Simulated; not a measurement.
# Pb2O6Li2, PBEsol: a self-consistent calculation at fixed positions

Program: an electronic-structure code (development build), plane waves with its own PAW datasets. The cell is a known structure type with other elements put in, at an estimated volume. It was generated, and needn't be a real material.

## Input

Lengths are in Å, energies in eV and positions fractional. Keys for the starting density, mixing and convergence are left out.

```yaml
crystal:
  lattice:
    - [5.549371, 0.0, 0.0]
    - [-2.774686, 4.805898, 0.0]
    - [-2.774686, 1.601966, 4.946788]
  atoms:
    - { symbol: Pb, position: [0.0013, 0.9987, 0.0039] }
    - { symbol: Pb, position: [0.5013, 0.4987, 0.5039] }
    - { symbol: O, position: [0.1203, 0.2742, 0.2103] }
    - { symbol: O, position: [0.7258, 0.6358, 0.2103] }
    - { symbol: O, position: [0.3642, 0.8797, 0.2103] }
    - { symbol: O, position: [0.2258, 0.3797, 0.7103] }
    - { symbol: O, position: [0.8642, 0.7742, 0.7103] }
    - { symbol: O, position: [0.6203, 0.1358, 0.7103] }
    - { symbol: Li, position: [0.282, 0.718, 0.846] }
    - { symbol: Li, position: [0.782, 0.218, 0.346] }
kpoints:
  mp_grid: { grid: [4, 4, 4], shift: [0.0, 0.0, 0.5] }
magnetization:
  spin_polarized: false
scf:
  occupations: { method: fermi_dirac }
  lower_state_search: "off"
hamiltonian:
  pseudopotentials: { kind: paw }
  xc: pbesol
basis:
  ecutwfc: 420
```

## Result

- Free energy: -27273.7785 eV per cell, -2727.3779 eV per atom (its zero depends on the PAW datasets)
- Energy extrapolated to zero smearing: -27273.5727 eV per cell
- Valence electrons: 70
- k-points at the start of the run: 10
- Spin: not polarised

Electrons near each atom are the smooth valence density's integral over a sphere (radii in Å: Pb 1.40, O 0.95, Li 1.40). The spheres may overlap, only waves up to 11 Å⁻¹ are summed, and the values aren't ionic charges.

| Atom | Electrons |
|---|---|
| Pb 1 | 12.32 |
| Pb 2 | 12.32 |
| O 3 | 5.55 |
| O 4 | 5.55 |
| O 5 | 5.55 |
| O 6 | 5.55 |
| O 7 | 5.55 |
| O 8 | 5.55 |
| Li 9 | 2.70 |
| Li 10 | 2.70 |

Long-wave Fourier components of the smooth valence density, as its integral over the cell times exp(-iG·r), in electrons:

| h k l | d, Å | Re | Im |
|---|---|---|---|
| 0 1 1 | 4.034 | 19.1 | 3.32 |
| 1 0 -1 | 4.034 | 19.1 | -3.32 |
| 1 -1 0 | 4.034 | 19.1 | 3.32 |
| 0 1 -1 | 2.937 | 12.9 | 3.39 |
| 1 0 1 | 2.937 | 12.9 | -3.39 |
| 1 -1 -2 | 2.937 | 12.9 | 3.39 |
| 1 1 0 | 2.775 | 5.41 | 0.00 |
| 1 -2 -1 | 2.775 | 5.41 | 0.00 |
| 2 -1 -1 | 2.775 | 5.41 | 0.00 |
| 0 0 2 | 2.473 | -9.25 | -8.38 |
| 1 1 1 | 2.420 | -17.2 | -4.36 |
| 1 -2 -2 | 2.420 | 17.2 | -4.36 |
| 1 1 -1 | 2.420 | 17.2 | -4.36 |
| 1 -2 0 | 2.420 | -17.2 | -4.36 |

This state isn't known to be the ground state.
